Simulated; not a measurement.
# Nb2O10P2, PBE: a self-consistent calculation at fixed positions

Program: an electronic-structure code (development build), plane waves with its own PAW datasets. The cell matches entry 1517724 of the Crystallography Open Database, at 0.972 times its volume per atom.

## Input

Lengths are in Å, energies in eV and positions fractional. Keys for the starting density, mixing and convergence are left out.

```yaml
crystal:
  lattice:
    - [6.342645, 0.0, 0.0]
    - [0.0, 6.342645, 0.0]
    - [0.0, 0.0, 4.078179]
  atoms:
    - { symbol: Nb, position: [0.25, 0.25, 0.7816] }
    - { symbol: Nb, position: [0.75, 0.75, 0.2184] }
    - { symbol: O, position: [0.25, 0.25, 0.2058] }
    - { symbol: O, position: [0.75, 0.75, 0.7942] }
    - { symbol: P, position: [0.25, 0.75, 0.5] }
    - { symbol: P, position: [0.75, 0.25, 0.5] }
    - { symbol: O, position: [0.7582, 0.4445, 0.2866] }
    - { symbol: O, position: [0.0555, 0.7582, 0.2866] }
    - { symbol: O, position: [0.7418, 0.0555, 0.2866] }
    - { symbol: O, position: [0.4445, 0.7418, 0.2866] }
    - { symbol: O, position: [0.2418, 0.5555, 0.7134] }
    - { symbol: O, position: [0.9445, 0.2418, 0.7134] }
    - { symbol: O, position: [0.2582, 0.9445, 0.7134] }
    - { symbol: O, position: [0.5555, 0.2582, 0.7134] }
kpoints:
  mp_grid: { grid: [3, 3, 5], shift: [0.0, 0.0, 0.5] }
magnetization:
  spin_polarized: false
scf:
  occupations: { method: fermi_dirac }
  lower_state_search: "off"
hamiltonian:
  pseudopotentials: { kind: paw }
  xc: pbe
basis:
  ecutwfc: 420
```

## Result

- Free energy: -16299.6051 eV per cell, -1164.2575 eV per atom (its zero depends on the PAW datasets)
- Energy extrapolated to zero smearing: -16299.6051 eV per cell
- Valence electrons: 96
- k-points at the start of the run: 9
- Spin: not polarised

Electrons near each atom are the smooth valence density's integral over a sphere (radii in Å: Nb 1.40, O 0.95, P 1.39). The spheres may overlap, only waves up to 11 Å⁻¹ are summed, and the values aren't ionic charges.

| Atom | Electrons |
|---|---|
| Nb 1 | 12.42 |
| Nb 2 | 12.42 |
| O 3 | 5.79 |
| O 4 | 5.79 |
| P 5 | 10.29 |
| P 6 | 10.29 |
| O 7 | 6.00 |
| O 8 | 6.00 |
| O 9 | 6.00 |
| O 10 | 6.00 |
| O 11 | 6.00 |
| O 12 | 6.00 |
| O 13 | 6.00 |
| O 14 | 6.00 |

Long-wave Fourier components of the smooth valence density, as its integral over the cell times exp(-iG·r), in electrons:

| h k l | d, Å | Re | Im |
|---|---|---|---|
| 1 1 0 | 4.485 | -8.70 | 0.00 |
| 1 -1 0 | 4.485 | 8.70 | 0.00 |
| 0 0 1 | 4.078 | -8.13 | 0.00 |
| 0 1 1 | 3.430 | 17.8 | 0.00 |
| 0 1 -1 | 3.430 | -17.8 | 0.00 |
| 1 0 1 | 3.430 | 17.8 | 0.00 |
| 1 0 -1 | 3.430 | -17.8 | 0.00 |
| 0 2 0 | 3.171 | -30.8 | 0.00 |
| 2 0 0 | 3.171 | -30.8 | 0.00 |
| 1 1 1 | 3.017 | -11.0 | 0.00 |
| 1 1 -1 | 3.017 | -11.0 | 0.00 |
| 1 -1 1 | 3.017 | 11.0 | 0.00 |
| 1 -1 -1 | 3.017 | 11.0 | 0.00 |
| 0 2 1 | 2.503 | -1.70 | 0.00 |

This state isn't known to be the ground state.
